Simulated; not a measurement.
# O4Ga2Li2, a composed functional: a self-consistent calculation at fixed positions

Program: an electronic-structure code (development build), plane waves with its own PAW datasets. The cell is strained, with displaced atoms. It was generated, and needn't be a real material.

## Input

Lengths are in Å, energies in eV and positions fractional. Keys for the starting density, mixing and convergence are left out.

```yaml
crystal:
  lattice:
    - [4.437481, 2.518926, 0.031776]
    - [-1.49404, 2.544699, 0.000777]
    - [-1.460928, 0.868836, 4.885064]
  atoms:
    - { symbol: O, position: [0.130279, 0.639721, 0.713711] }
    - { symbol: O, position: [0.607247, 0.153592, 0.741943] }
    - { symbol: O, position: [0.392209, 0.848773, 0.298793] }
    - { symbol: O, position: [0.862932, 0.348302, 0.265648] }
    - { symbol: Ga, position: [0.247655, 0.246141, 0.518798] }
    - { symbol: Ga, position: [0.740526, 0.769004, 0.490313] }
    - { symbol: Li, position: [0.995588, 0.9815, 0.977814] }
    - { symbol: Li, position: [0.474219, 0.568048, 0.004212] }
kpoints:
  mp_grid: { grid: [4, 6, 4], shift: [0.0, 0.5, 0.5] }
magnetization:
  spin_polarized: false
scf:
  occupations: { method: methfessel_paxton, width: 0.1269 }
  lower_state_search: "off"
hamiltonian:
  pseudopotentials: { kind: paw }
  xc: { exchange: r2scan, correlation: pbesol }
basis:
  ecutwfc: 500
```

## Result

- Free energy: -10288.5899 eV per cell, -1286.0737 eV per atom (its zero depends on the PAW datasets)
- Energy extrapolated to zero smearing: -10288.5899 eV per cell
- Valence electrons: 56
- k-points at the start of the run: 48
- Spin: not polarised

Electrons near each atom are the smooth valence density's integral over a sphere (radii in Å: O 0.95, Ga 1.40, Li 1.40). The spheres may overlap, only waves up to 11 Å⁻¹ are summed, and the values aren't ionic charges.

| Atom | Electrons |
|---|---|
| O 1 | 5.84 |
| O 2 | 5.76 |
| O 3 | 5.82 |
| O 4 | 5.76 |
| Ga 5 | 12.94 |
| Ga 6 | 12.77 |
| Li 7 | 3.02 |
| Li 8 | 3.28 |

Long-wave Fourier components of the smooth valence density, as the integral over the cell of the density times exp(-iG·r), in electrons:

| h k l | d, Å | Re | Im |
|---|---|---|---|
| 1 0 0 | 5.037 | -1.77 | -0.14 |
| 0 0 1 | 4.890 | -20.7 | 1.00 |
| 1 0 -1 | 3.826 | -2.28 | 0.72 |
| 1 0 1 | 3.258 | 3.49 | 1.18 |
| 0 1 1 | 2.825 | 0.56 | -0.23 |
| 0 1 0 | 2.824 | 1.10 | 0.68 |
| 1 -1 -1 | 2.530 | -13.4 | -1.40 |
| 2 0 0 | 2.518 | -12.1 | -0.60 |
| 1 1 0 | 2.498 | -11.0 | 0.05 |
| 0 0 2 | 2.445 | 4.79 | 0.37 |
| 1 -1 0 | 2.430 | 3.77 | 2.22 |
| 1 1 1 | 2.404 | 3.92 | -0.57 |
| 2 0 -1 | 2.400 | 4.07 | 1.24 |
| 1 0 -2 | 2.352 | 3.21 | 0.77 |

This state isn't known to be the ground state.
